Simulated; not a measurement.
# Ru2Br6, a composed functional: a self-consistent calculation at fixed positions

Program: an electronic-structure code (development build), plane waves with its own PAW datasets. The cell matches entry 4000457 of the Crystallography Open Database, at 0.975 times its volume per atom.

## Input

Lengths are in Å, energies in eV and positions fractional. Keys for the starting density, mixing and convergence are left out.

```yaml
crystal:
  lattice:
    - [6.43347678, 0.0, 0.0]
    - [-3.21673839, 5.57155452, 0.0]
    - [0.0, 0.0, 5.81021048]
  atoms:
    - { symbol: Ru, position: [0.0, 0.0, 0.0] }
    - { symbol: Ru, position: [0.0, 0.0, 0.5] }
    - { symbol: Br, position: [0.3107, 0.3107, 0.25] }
    - { symbol: Br, position: [0.0, 0.3107, 0.75] }
    - { symbol: Br, position: [0.6893, 0.0, 0.25] }
    - { symbol: Br, position: [0.6893, 0.6893, 0.75] }
    - { symbol: Br, position: [0.0, 0.6893, 0.25] }
    - { symbol: Br, position: [0.3107, 0.0, 0.75] }
kpoints:
  mp_grid: { grid: [3, 3, 3], shift: [0.0, 0.0, 0.5] }
magnetization:
  spin_polarized: false
scf:
  occupations: { method: gaussian, width: 0.1066 }
  lower_state_search: "off"
hamiltonian:
  pseudopotentials: { kind: paw }
  xc: { exchange: r2scan, correlation: pbe }
basis:
  ecutwfc: 500
```

## Result

- Free energy: -28538.6477 eV per cell, -3567.3310 eV per atom (its zero depends on the PAW datasets)
- Energy extrapolated to zero smearing: -28538.6300 eV per cell
- Valence electrons: 74
- k-points at the start of the run: 6
- Spin: not polarised

Electrons near each atom are the smooth valence density's integral over a sphere (radii in Å: Ru 1.40, Br 1.40). The spheres may overlap, only waves up to 11 Å⁻¹ are summed, and the values aren't ionic charges.

| Atom | Electrons |
|---|---|
| Ru 1 | 15.23 |
| Ru 2 | 15.23 |
| Br 3 | 6.19 |
| Br 4 | 6.19 |
| Br 5 | 6.19 |
| Br 6 | 6.19 |
| Br 7 | 6.19 |
| Br 8 | 6.19 |

Long-wave Fourier components of the smooth valence density, as its integral over the cell times exp(-iG·r), in electrons:

| h k l | d, Å | Re | Im |
|---|---|---|---|
| 0 1 0 | 5.572 | 29.8 | 0.00 |
| 1 0 0 | 5.572 | 29.8 | 0.00 |
| 1 -1 0 | 5.572 | 29.8 | 0.00 |
| 1 1 0 | 3.217 | 11.0 | 0.00 |
| 1 -2 0 | 3.217 | 11.0 | 0.00 |
| 2 -1 0 | 3.217 | 11.0 | 0.00 |
| 0 0 2 | 2.905 | 2.44 | 0.00 |
| 1 1 1 | 2.814 | 12.6 | 0.00 |
| 1 1 -1 | 2.814 | -12.6 | 0.00 |
| 1 -2 1 | 2.814 | 12.6 | 0.00 |
| 1 -2 -1 | 2.814 | -12.6 | 0.00 |
| 2 -1 1 | 2.814 | -12.6 | 0.00 |
| 2 -1 -1 | 2.814 | 12.6 | 0.00 |
| 0 2 0 | 2.786 | 15.3 | 0.00 |

This state isn't known to be the ground state.
